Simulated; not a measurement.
# RuAl, a composed functional: a self-consistent calculation at fixed positions

Program: an electronic-structure code (development build), plane waves with its own PAW datasets. The cell matches entry 1527371 of the Crystallography Open Database, at 1.039 times its volume per atom.

## Input

Lengths are in Å, energies in eV and positions fractional. Keys for the starting density, mixing and convergence are left out.

```yaml
crystal:
  lattice:
    - [3.030082, 0.0, 0.0]
    - [0.0, 3.030082, 0.0]
    - [0.0, 0.0, 3.030082]
  atoms:
    - { symbol: Ru, position: [0.5, 0.5, 0.5] }
    - { symbol: Al, position: [0.0, 0.0, 0.0] }
kpoints:
  mp_grid: { grid: [4, 4, 4], shift: [0, 0, 0] }
magnetization:
  spin_polarized: false
scf:
  occupations: { method: methfessel_paxton, width: 0.1055 }
hamiltonian:
  pseudopotentials: { kind: paw }
  xc:
    exchange: hjs_pbesol
    correlation: pbesol
    exx: { coeff: 0.214, omega: 0.235 }
basis:
  ecutwfc: 420
```

## Result

The hybrid ran on the mesh above. Its free energy and density were then corrected to a 6×6×6 mesh, by adding the change that a PBEsol run showed between the two meshes.

- Free energy: -6362.1337 eV per cell, -3181.0668 eV per atom (its zero depends on the PAW datasets)
- Valence electrons: 19
- k-points at the start of the run: 10
- Spin: not polarised

Electrons near each atom are the smooth valence density's integral over a sphere (radii in Å: Ru 1.40, Al 1.40). The spheres may overlap, only waves up to 11 Å⁻¹ are summed, and the values aren't ionic charges.

| Atom | Electrons |
|---|---|
| Ru 1 | 15.33 |
| Al 2 | 2.52 |

Long-wave Fourier components of the smooth valence density, as its integral over the cell times exp(-iG·r), in electrons:

| h k l | d, Å | Re | Im |
|---|---|---|---|
| 0 0 1 | 3.030 | -9.23 | 0.00 |
| 0 1 0 | 3.030 | -9.23 | 0.00 |
| 1 0 0 | 3.030 | -9.23 | 0.00 |
| 0 1 1 | 2.143 | 6.32 | 0.00 |
| 0 1 -1 | 2.143 | 6.32 | 0.00 |
| 1 0 1 | 2.143 | 6.32 | 0.00 |
| 1 0 -1 | 2.143 | 6.32 | 0.00 |
| 1 1 0 | 2.143 | 6.32 | 0.00 |
| 1 -1 0 | 2.143 | 6.32 | 0.00 |
| 1 1 1 | 1.749 | -4.66 | 0.00 |
| 1 1 -1 | 1.749 | -4.66 | 0.00 |
| 1 -1 1 | 1.749 | -4.66 | 0.00 |
| 1 -1 -1 | 1.749 | -4.66 | 0.00 |
| 0 0 2 | 1.515 | 2.99 | 0.00 |

This state isn't known to be the ground state.
